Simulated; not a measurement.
# Br2O2Mo2, r2SCAN with spin-orbit coupling: a self-consistent calculation at fixed positions

Program: an electronic-structure code (development build), plane waves with its own PAW datasets. The cell is a known structure type with other elements put in, at an estimated volume. It was generated, and needn't be a real material.

## Input

Lengths are in Å, energies in eV and positions fractional. Keys for the starting density, mixing and convergence are left out.

```yaml
crystal:
  lattice:
    - [3.835227, 0.0, 0.0]
    - [0.0, 3.835227, 0.0]
    - [0.0, 0.0, 6.500709]
  atoms:
    - { symbol: Br, position: [0.0, 0.5, 0.635] }
    - { symbol: Br, position: [0.5, 0.0, 0.365] }
    - { symbol: O, position: [0.0, 0.0, 0.0] }
    - { symbol: O, position: [0.5, 0.5, 0.0] }
    - { symbol: Mo, position: [0.0, 0.5, 0.18], spin: 2, spin_axis: [0.0, 0.0, 1.0] }
    - { symbol: Mo, position: [0.5, 0.0, 0.82], spin: 2, spin_axis: [0.0, 0.0, 1.0] }
kpoints:
  mp_grid: { grid: [5, 5, 3], shift: [0.5, 0.5, 0.0] }
magnetization:
  noncollinear: true
  spin_orbit: true
scf:
  occupations: { method: cold, width: 0.145 }
hamiltonian:
  pseudopotentials: { kind: paw_fr }
  xc: r2scan
basis:
  ecutwfc: 500
```

## Result

- Free energy: -16637.9839 eV per cell, -2772.9973 eV per atom (its zero depends on the PAW datasets)
- Energy extrapolated to zero smearing: -16637.9808 eV per cell
- Valence electrons: 54
- k-points at the start of the run: 12
- Spin: spinor wavefunctions
- Total spin moment of the cell: about (0.0, 0.0, 6.0) μB

Electrons near each atom are the smooth valence density's integral over a sphere (radii in Å: Br 1.40, O 0.95, Mo 1.40). The spheres may overlap, only waves up to 11 Å⁻¹ are summed, and the values aren't ionic charges. The spin moments are the program's own, under a smooth weight round each atom that overlaps its neighbours', so an atom can show some of a neighbour's spin and they needn't add up to the total.

| Atom | Electrons | Spin moment (x, y, z), μB |
|---|---|---|
| Br 1 | 6.21 | 0.00, 0.00, 0.10 |
| Br 2 | 6.21 | 0.00, 0.00, 0.10 |
| O 3 | 5.64 | 0.00, 0.00, 0.17 |
| O 4 | 5.64 | 0.00, 0.00, 0.17 |
| Mo 5 | 12.24 | 0.00, 0.00, 2.19 |
| Mo 6 | 12.24 | 0.00, 0.00, 2.19 |

Long-wave Fourier components of the smooth valence density, as its integral over the cell times exp(-iG·r), in electrons:

| h k l | d, Å | Re | Im |
|---|---|---|---|
| 0 0 1 | 6.501 | 13.9 | 0.00 |
| 0 1 1 | 3.303 | 0.00 | 10.0 |
| 0 1 -1 | 3.303 | 0.00 | -10.0 |
| 1 0 1 | 3.303 | 0.00 | -10.0 |
| 1 0 -1 | 3.303 | 0.00 | 10.0 |
| 0 0 2 | 3.250 | -1.90 | 0.00 |
| 1 1 0 | 2.712 | -10.2 | 0.00 |
| 1 -1 0 | 2.712 | -10.2 | 0.00 |
| 1 1 1 | 2.503 | 4.98 | 0.00 |
| 1 1 -1 | 2.503 | 4.98 | 0.00 |
| 1 -1 1 | 2.503 | 4.98 | 0.00 |
| 1 -1 -1 | 2.503 | 4.98 | 0.00 |
| 0 1 2 | 2.480 | 0.00 | 13.2 |
| 0 1 -2 | 2.480 | 0.00 | -13.2 |

This state isn't known to be the ground state.
